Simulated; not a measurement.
# Rb2InNaF6, Hartree-Fock: a self-consistent calculation at fixed positions

Program: an electronic-structure code (development build), plane waves with its own PAW datasets. The cell is a known structure type with other elements put in, at an estimated volume. It was generated, and needn't be a real material.

## Input

Lengths are in Å, energies in eV and positions fractional. Keys for the starting density, mixing and convergence are left out.

```yaml
crystal:
  lattice:
    - [0.0, 4.451951, 4.451951]
    - [4.451951, 0.0, 4.451951]
    - [4.451951, 4.451951, 0.0]
  atoms:
    - { symbol: Rb, position: [0.25, 0.25, 0.25] }
    - { symbol: Rb, position: [0.75, 0.75, 0.75] }
    - { symbol: In, position: [0.0, 0.0, 0.0] }
    - { symbol: Na, position: [0.5, 0.5, 0.5] }
    - { symbol: F, position: [0.771, 0.229, 0.229] }
    - { symbol: F, position: [0.229, 0.771, 0.229] }
    - { symbol: F, position: [0.229, 0.771, 0.771] }
    - { symbol: F, position: [0.771, 0.229, 0.771] }
    - { symbol: F, position: [0.229, 0.229, 0.771] }
    - { symbol: F, position: [0.771, 0.771, 0.229] }
kpoints:
  mp_grid: { grid: [2, 2, 2], shift: [0, 0, 0] }
magnetization:
  spin_polarized: false
scf:
  occupations: { method: fermi_dirac, width: 0.0236 }
hamiltonian:
  pseudopotentials: { kind: paw }
  xc: hf
basis:
  ecutwfc: 420
```

## Result

The hybrid ran on the mesh above. Its free energy and density were then corrected to a 4×4×4 mesh, by adding the change that a PBE run showed between the two meshes.

- Free energy: -18281.3835 eV per cell, -1828.1383 eV per atom (its zero depends on the PAW datasets)
- Valence electrons: 82
- k-points at the start of the run: 3
- Spin: not polarised

Electrons near each atom are the smooth valence density's integral over a sphere (radii in Å: Rb 1.40, In 1.40, Na 1.40, F 0.96). The spheres may overlap, only waves up to 11 Å⁻¹ are summed, and the values aren't ionic charges.

| Atom | Electrons |
|---|---|
| Rb 1 | 7.44 |
| Rb 2 | 7.44 |
| In 3 | 11.74 |
| Na 4 | 8.22 |
| F 5 | 6.84 |
| F 6 | 6.84 |
| F 7 | 6.84 |
| F 8 | 6.84 |
| F 9 | 6.84 |
| F 10 | 6.84 |

Long-wave Fourier components of the smooth valence density, as its integral over the cell times exp(-iG·r), in electrons:

| h k l | d, Å | Re | Im |
|---|---|---|---|
| 0 0 1 | 5.141 | 7.56 | 0.00 |
| 0 1 0 | 5.141 | 7.56 | 0.00 |
| 1 0 0 | 5.141 | 7.56 | 0.00 |
| 1 1 1 | 5.141 | 7.56 | 0.00 |
| 0 1 1 | 4.452 | 18.4 | 0.00 |
| 1 0 1 | 4.452 | 18.4 | 0.00 |
| 1 1 0 | 4.452 | 18.4 | 0.00 |
| 0 1 -1 | 3.148 | 12.6 | 0.00 |
| 1 0 -1 | 3.148 | 12.6 | 0.00 |
| 1 1 2 | 3.148 | 12.6 | 0.00 |
| 1 2 1 | 3.148 | 12.6 | 0.00 |
| 1 -1 0 | 3.148 | 12.6 | 0.00 |
| 2 1 1 | 3.148 | 12.6 | 0.00 |
| 0 1 2 | 2.685 | -0.83 | 0.00 |

This state isn't known to be the ground state.
